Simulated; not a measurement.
# Ba2S6Nb2, PBE: a self-consistent calculation at fixed positions

Program: an electronic-structure code (development build), plane waves with its own PAW datasets. The cell is a known structure type with other elements put in, at an estimated volume. It was generated, and needn't be a real material.

## Input

Lengths are in Å, energies in eV and positions fractional. Keys for the starting density, mixing and convergence are left out.

```yaml
crystal:
  lattice:
    - [6.76902, 0.0, 0.0]
    - [-3.38451, 5.862143, 0.0]
    - [0.0, 0.0, 5.679411]
  atoms:
    - { symbol: Ba, position: [0.3333, 0.6667, 0.75] }
    - { symbol: Ba, position: [0.6666, 0.3333, 0.25] }
    - { symbol: S, position: [0.1686, 0.3372, 0.25] }
    - { symbol: S, position: [0.8314, 0.1686, 0.75] }
    - { symbol: S, position: [0.6628, 0.8314, 0.25] }
    - { symbol: S, position: [0.8314, 0.6628, 0.75] }
    - { symbol: S, position: [0.1686, 0.8314, 0.25] }
    - { symbol: S, position: [0.3372, 0.1686, 0.75] }
    - { symbol: Nb, position: [0.0, 0.0, 0.0] }
    - { symbol: Nb, position: [0.0, 0.0, 0.5] }
kpoints:
  mp_grid: { grid: [3, 3, 3], shift: [0.0, 0.0, 0.5] }
magnetization:
  spin_polarized: false
scf:
  occupations: { method: fermi_dirac }
  lower_state_search: "off"
hamiltonian:
  pseudopotentials: { kind: paw }
  xc: pbe
basis:
  ecutwfc: 420
```

## Result

- Free energy: -26430.7497 eV per cell, -2643.0750 eV per atom (its zero depends on the PAW datasets)
- Energy extrapolated to zero smearing: -26430.6807 eV per cell
- Valence electrons: 82
- k-points at the start of the run: 8
- Spin: not polarised

Electrons near each atom are the smooth valence density's integral over a sphere (radii in Å: Ba 1.40, S 1.32, Nb 1.40). The spheres may overlap, only waves up to 11 Å⁻¹ are summed, and the values aren't ionic charges.

| Atom | Electrons |
|---|---|
| Ba 1 | 7.31 |
| Ba 2 | 7.31 |
| S 3 | 5.48 |
| S 4 | 5.48 |
| S 5 | 5.48 |
| S 6 | 5.48 |
| S 7 | 5.48 |
| S 8 | 5.48 |
| Nb 9 | 11.62 |
| Nb 10 | 11.62 |

Long-wave Fourier components of the smooth valence density, as its integral over the cell times exp(-iG·r), in electrons:

| h k l | d, Å | Re | Im |
|---|---|---|---|
| 1 0 0 | 5.862 | 18.7 | 0.00 |
| 1 -1 0 | 5.862 | 18.7 | 0.00 |
| 0 1 0 | 5.862 | 18.7 | 0.00 |
| 1 0 1 | 4.079 | 2.13 | 0.00 |
| 1 0 -1 | 4.079 | -2.13 | 0.00 |
| 1 -1 1 | 4.079 | -2.13 | 0.00 |
| 1 -1 -1 | 4.079 | 2.13 | 0.00 |
| 0 1 1 | 4.079 | -2.13 | 0.00 |
| 0 1 -1 | 4.079 | 2.13 | 0.00 |
| 2 -1 0 | 3.385 | 17.1 | 0.01 |
| 1 1 0 | 3.385 | 17.1 | 0.00 |
| 1 -2 0 | 3.385 | 17.1 | 0.00 |
| 2 0 0 | 2.931 | 2.25 | 0.00 |
| 2 -2 0 | 2.931 | 2.25 | 0.00 |

This state isn't known to be the ground state.
